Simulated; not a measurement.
# Gd2Pb6, PBE +U: a self-consistent calculation at fixed positions

Program: an electronic-structure code (development build), plane waves with its own PAW datasets. The cell matches entry 1523856 of the Crystallography Open Database, at 0.995 times its volume per atom.

## Input

Lengths are in Å, energies in eV and positions fractional. Keys for the starting density, mixing and convergence are left out.

```yaml
crystal:
  lattice:
    - [4.81949866, 0.0, 0.0]
    - [0.0, 4.81949866, 0.0]
    - [0.0, 0.0, 9.63899731]
  atoms:
    - { symbol: Gd, position: [0.0, 0.0, 0.0], spin: 7.0 }
    - { symbol: Gd, position: [0.0, 0.0, 0.5], spin: -7.0 }
    - { symbol: Pb, position: [0.0, 0.5, 0.25] }
    - { symbol: Pb, position: [0.0, 0.5, 0.75] }
    - { symbol: Pb, position: [0.5, 0.0, 0.25] }
    - { symbol: Pb, position: [0.5, 0.0, 0.75] }
    - { symbol: Pb, position: [0.5, 0.5, 0.0] }
    - { symbol: Pb, position: [0.5, 0.5, 0.5] }
kpoints:
  mp_grid: { grid: [4, 4, 2], shift: [0.0, 0.0, 0.5] }
magnetization:
  spin_polarized: true
scf:
  occupations: { method: fermi_dirac }
hamiltonian:
  pseudopotentials: { kind: paw }
  xc: pbe
  hubbard:
    projectors: all-electron-ortho-atomic
    sites: [{ species: Gd, l: f, u: 3.42, j: 0.81 }]
basis:
  ecutwfc: 420
```

## Result

- Free energy: -90105.1424 eV per cell, -11263.1428 eV per atom (its zero depends on the PAW datasets)
- Energy extrapolated to zero smearing: -90105.0532 eV per cell
- Valence electrons: 120
- k-points at the start of the run: 6
- Spin: collinear
- Total spin moment of the cell: about 0.0 μB

Electrons near each atom are the smooth valence density's integral over a sphere (radii in Å: Gd 1.40, Pb 1.40). The spheres may overlap, only waves up to 11 Å⁻¹ are summed, and the values aren't ionic charges. The spin moments are the program's own, from other spheres that don't overlap.

| Atom | Electrons | Spin moment, μB |
|---|---|---|
| Gd 1 | 15.66 | 7.11 |
| Gd 2 | 15.66 | -7.11 |
| Pb 3 | 12.07 | 0.00 |
| Pb 4 | 12.07 | 0.00 |
| Pb 5 | 12.07 | 0.00 |
| Pb 6 | 12.07 | 0.00 |
| Pb 7 | 12.08 | -0.02 |
| Pb 8 | 12.08 | 0.02 |

Long-wave Fourier components of the smooth valence density, as its integral over the cell times exp(-iG·r), in electrons:

| h k l | d, Å | Re | Im |
|---|---|---|---|
| 0 1 0 | 4.819 | 6.66 | 0.00 |
| 1 0 0 | 4.819 | 6.66 | 0.00 |
| 0 0 2 | 4.819 | 6.65 | 0.00 |
| 1 1 0 | 3.408 | 5.86 | 0.00 |
| 1 -1 0 | 3.408 | 5.86 | 0.00 |
| 0 1 2 | 3.408 | 5.84 | 0.00 |
| 0 1 -2 | 3.408 | 5.84 | 0.00 |
| 1 0 2 | 3.408 | 5.84 | 0.00 |
| 1 0 -2 | 3.408 | 5.84 | 0.00 |
| 1 1 2 | 2.783 | 60.5 | 0.00 |
| 1 1 -2 | 2.783 | 60.5 | 0.00 |
| 1 -1 2 | 2.783 | 60.5 | 0.00 |
| 1 -1 -2 | 2.783 | 60.5 | 0.00 |
| 0 2 0 | 2.410 | 50.8 | 0.00 |

This state isn't known to be the ground state.
